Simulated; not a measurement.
# SiFe2V, RPBE: a self-consistent calculation at fixed positions

Program: an electronic-structure code (development build), plane waves with its own PAW datasets. The cell matches entry 1539793 of the Crystallography Open Database, at 0.972 times its volume per atom.

## Input

Lengths are in Å, energies in eV and positions fractional. Keys for the starting density, mixing and convergence are left out.

```yaml
crystal:
  lattice:
    - [0.0, 2.788734, 2.788734]
    - [2.788734, 0.0, 2.788734]
    - [2.788734, 2.788734, 0.0]
  atoms:
    - { symbol: Si, position: [0.5, 0.5, 0.5] }
    - { symbol: Fe, position: [0.25, 0.25, 0.25] }
    - { symbol: Fe, position: [0.75, 0.75, 0.75] }
    - { symbol: V, position: [0.0, 0.0, 0.0] }
kpoints:
  mp_grid: { grid: [6, 6, 6], shift: [0.0, 0.0, 0.0] }
magnetization:
  spin_polarized: false
scf:
  occupations: { method: fermi_dirac, width: 0.0286 }
  lower_state_search: "off"
hamiltonian:
  pseudopotentials: { kind: paw }
  xc: rpbe
basis:
  ecutwfc: 420
```

## Result

- Free energy: -12527.8531 eV per cell, -3131.9633 eV per atom (its zero depends on the PAW datasets)
- Energy extrapolated to zero smearing: -12527.8440 eV per cell
- Valence electrons: 49
- k-points at the start of the run: 16
- Spin: not polarised

Electrons near each atom are the smooth valence density's integral over a sphere (radii in Å: Si 1.40, Fe 1.40, V 1.40). The spheres may overlap, only waves up to 11 Å⁻¹ are summed, and the values aren't ionic charges.

| Atom | Electrons |
|---|---|
| Si 1 | 4.07 |
| Fe 2 | 16.46 |
| Fe 3 | 16.46 |
| V 4 | 12.85 |

Long-wave Fourier components of the smooth valence density, as its integral over the cell times exp(-iG·r), in electrons:

| h k l | d, Å | Re | Im |
|---|---|---|---|
| 1 1 1 | 3.220 | 7.47 | 0.00 |
| 0 1 0 | 3.220 | 7.47 | 0.00 |
| 1 0 0 | 3.220 | 7.47 | 0.00 |
| 0 0 1 | 3.220 | 7.47 | 0.00 |
| 0 1 1 | 2.789 | -13.2 | 0.00 |
| 1 0 1 | 2.789 | -13.2 | 0.00 |
| 1 1 0 | 2.789 | -13.2 | 0.00 |
| 1 1 2 | 1.972 | 22.0 | 0.00 |
| 1 -1 0 | 1.972 | 22.0 | 0.00 |
| 0 1 -1 | 1.972 | 22.0 | 0.00 |
| 1 0 -1 | 1.972 | 22.0 | 0.00 |
| 1 2 1 | 1.972 | 22.0 | 0.00 |
| 2 1 1 | 1.972 | 22.0 | 0.00 |
| 0 2 1 | 1.682 | 4.66 | 0.00 |

This state isn't known to be the ground state.
